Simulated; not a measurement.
# CsN2O6, r2SCAN: a self-consistent calculation at fixed positions

Program: an electronic-structure code (development build), plane waves with its own PAW datasets. The cell is a crystal's, with a point defect. It was generated, and needn't be a real material.

## Input

Lengths are in Å, energies in eV and positions fractional. Keys for the starting density, mixing and convergence are left out.

```yaml
crystal:
  lattice:
    - [6.055638, -0.046403, -0.147497]
    - [-0.040886, 5.234107, 0.005018]
    - [-0.125791, 0.004857, 5.131372]
  atoms:
    - { symbol: Cs, position: [0.516062, 0.980722, 0.42079] }
    - { symbol: "N", position: [0.012054, 0.024941, 0.004616] }
    - { symbol: "N", position: [0.482526, 0.522386, 0.002323] }
    - { symbol: O, position: [0.189657, 0.9844, 0.863888] }
    - { symbol: O, position: [0.810839, 0.991801, 0.878879] }
    - { symbol: O, position: [0.67718, 0.499611, 0.144011] }
    - { symbol: O, position: [0.317343, 0.494346, 0.117779] }
    - { symbol: O, position: [0.004205, 0.980407, 0.231021] }
    - { symbol: O, position: [0.497823, 0.490989, 0.751853] }
kpoints:
  mp_grid: { grid: [3, 4, 4], shift: [0.5, 0.0, 0.0] }
magnetization:
  spin_polarized: false
scf:
  occupations: { method: fermi_dirac, width: 0.1215 }
  lower_state_search: "off"
hamiltonian:
  pseudopotentials: { kind: paw }
  xc: r2scan
basis:
  ecutwfc: 500
```

## Result

- Free energy: -9854.9476 eV per cell, -1094.9942 eV per atom (its zero depends on the PAW datasets)
- Energy extrapolated to zero smearing: -9854.8151 eV per cell
- Valence electrons: 55
- k-points at the start of the run: 26
- Spin: not polarised

Electrons near each atom are the smooth valence density's integral over a sphere (radii in Å: Cs 1.40, N 1.02, O 0.95). The spheres may overlap, only waves up to 11 Å⁻¹ are summed, and the values aren't ionic charges.

| Atom | Electrons |
|---|---|
| Cs 1 | 6.70 |
| N 2 | 6.36 |
| N 3 | 6.47 |
| O 4 | 5.74 |
| O 5 | 5.71 |
| O 6 | 5.70 |
| O 7 | 6.05 |
| O 8 | 6.06 |
| O 9 | 5.81 |

Long-wave Fourier components of the smooth valence density, as its integral over the cell times exp(-iG·r), in electrons:

| h k l | d, Å | Re | Im |
|---|---|---|---|
| 1 0 0 | 6.050 | -7.12 | -0.38 |
| 0 1 0 | 5.234 | 5.84 | 1.63 |
| 0 0 1 | 5.127 | 18.3 | -2.96 |
| 1 0 -1 | 4.009 | 3.41 | 0.64 |
| 1 -1 0 | 3.989 | 20.4 | 0.90 |
| 1 1 0 | 3.928 | 20.4 | 0.26 |
| 1 0 1 | 3.820 | 5.01 | -3.28 |
| 0 1 1 | 3.665 | -2.56 | 2.34 |
| 0 1 -1 | 3.660 | -3.54 | -2.48 |
| 1 -1 -1 | 3.200 | 14.4 | -0.05 |
| 1 1 -1 | 3.165 | 14.6 | -0.97 |
| 1 -1 1 | 3.099 | 13.8 | 1.66 |
| 1 1 1 | 3.073 | 13.7 | 1.66 |
| 2 0 0 | 3.025 | 5.29 | -0.73 |

This state isn't known to be the ground state.
